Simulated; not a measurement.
# Sb6Zn8La2, revPBE: a self-consistent calculation at fixed positions

Program: an electronic-structure code (development build), plane waves with its own PAW datasets. The cell is a known structure type with other elements put in, at an estimated volume, with no exact symmetry. It was generated, and needn't be a real material.

## Input

Lengths are in Å, energies in eV and positions fractional. Keys for the starting density, mixing and convergence are left out.

```yaml
crystal:
  lattice:
    - [4.47986337, 0.10006241, -0.02027417]
    - [2.32658285, 3.90878249, -0.00763603]
    - [-0.10702223, 0.01524708, 23.85803657]
  atoms:
    - { symbol: Sb, position: [0.666777, 0.695156, 0.748023] }
    - { symbol: Sb, position: [0.340638, 0.366012, 0.25843] }
    - { symbol: Sb, position: [0.676277, 0.638797, 0.087199] }
    - { symbol: Sb, position: [0.367571, 0.312384, 0.588555] }
    - { symbol: Sb, position: [0.667024, 0.681587, 0.415585] }
    - { symbol: Sb, position: [0.328059, 0.324941, 0.914115] }
    - { symbol: Zn, position: [0.673885, 0.684561, 0.612072] }
    - { symbol: Zn, position: [0.342671, 0.3385, 0.10578] }
    - { symbol: Zn, position: [0.665385, 0.690502, 0.883072] }
    - { symbol: Zn, position: [0.345598, 0.363289, 0.391378] }
    - { symbol: Zn, position: [0.687009, 0.672802, 0.199675] }
    - { symbol: Zn, position: [0.303548, 0.332541, 0.687581] }
    - { symbol: Zn, position: [0.665188, 0.652402, 0.303147] }
    - { symbol: Zn, position: [0.376938, 0.341239, 0.802849] }
    - { symbol: La, position: [0.994054, 0.03177, 0.996432] }
    - { symbol: La, position: [0.019663, 0.004273, 0.497185] }
kpoints:
  mp_grid: { grid: [5, 5, 1], shift: [0.0, 0.0, 0.0] }
magnetization:
  spin_polarized: false
scf:
  occupations: { method: fermi_dirac }
  lower_state_search: "off"
hamiltonian:
  pseudopotentials: { kind: paw }
  xc: revpbe
basis:
  ecutwfc: 420
```

## Result

- Free energy: -78043.3974 eV per cell, -4877.7123 eV per atom (its zero depends on the PAW datasets)
- Energy extrapolated to zero smearing: -78043.2750 eV per cell
- Valence electrons: 208
- k-points at the start of the run: 13
- Spin: not polarised

Electrons near each atom are the smooth valence density's integral over a sphere (radii in Å: Sb 1.40, Zn 1.40, La 1.40). The spheres may overlap, only waves up to 11 Å⁻¹ are summed, and the values aren't ionic charges.

| Atom | Electrons |
|---|---|
| Sb 1 | 13.08 |
| Sb 2 | 13.12 |
| Sb 3 | 13.30 |
| Sb 4 | 13.36 |
| Sb 5 | 13.31 |
| Sb 6 | 13.31 |
| Zn 7 | 11.23 |
| Zn 8 | 11.21 |
| Zn 9 | 11.18 |
| Zn 10 | 11.21 |
| Zn 11 | 11.10 |
| Zn 12 | 11.26 |
| Zn 13 | 11.25 |
| Zn 14 | 11.10 |
| La 15 | 8.25 |
| La 16 | 8.23 |

Long-wave Fourier components of the smooth valence density, as its integral over the cell times exp(-iG·r), in electrons:

| h k l | d, Å | Re | Im |
|---|---|---|---|
| 0 0 1 | 23.857 | -1.95 | 0.83 |
| 0 0 2 | 11.929 | -9.37 | 0.99 |
| 0 0 3 | 7.952 | 3.61 | 0.55 |
| 0 0 4 | 5.964 | -19.1 | -1.61 |
| 0 0 5 | 4.771 | -2.65 | -8.45 |
| 0 0 6 | 3.976 | -53.9 | 6.52 |
| 1 1 0 | 3.949 | -56.3 | 3.72 |
| 1 1 -1 | 3.900 | 11.1 | 4.65 |
| 1 1 1 | 3.891 | -9.68 | -7.61 |
| 0 1 0 | 3.856 | -57.8 | 1.52 |
| 0 1 1 | 3.807 | 9.97 | 4.91 |
| 0 1 -1 | 3.805 | -11.3 | -9.11 |
| 1 0 0 | 3.798 | -59.8 | 3.44 |
| 1 1 -2 | 3.757 | 22.8 | -5.13 |

This state isn't known to be the ground state.
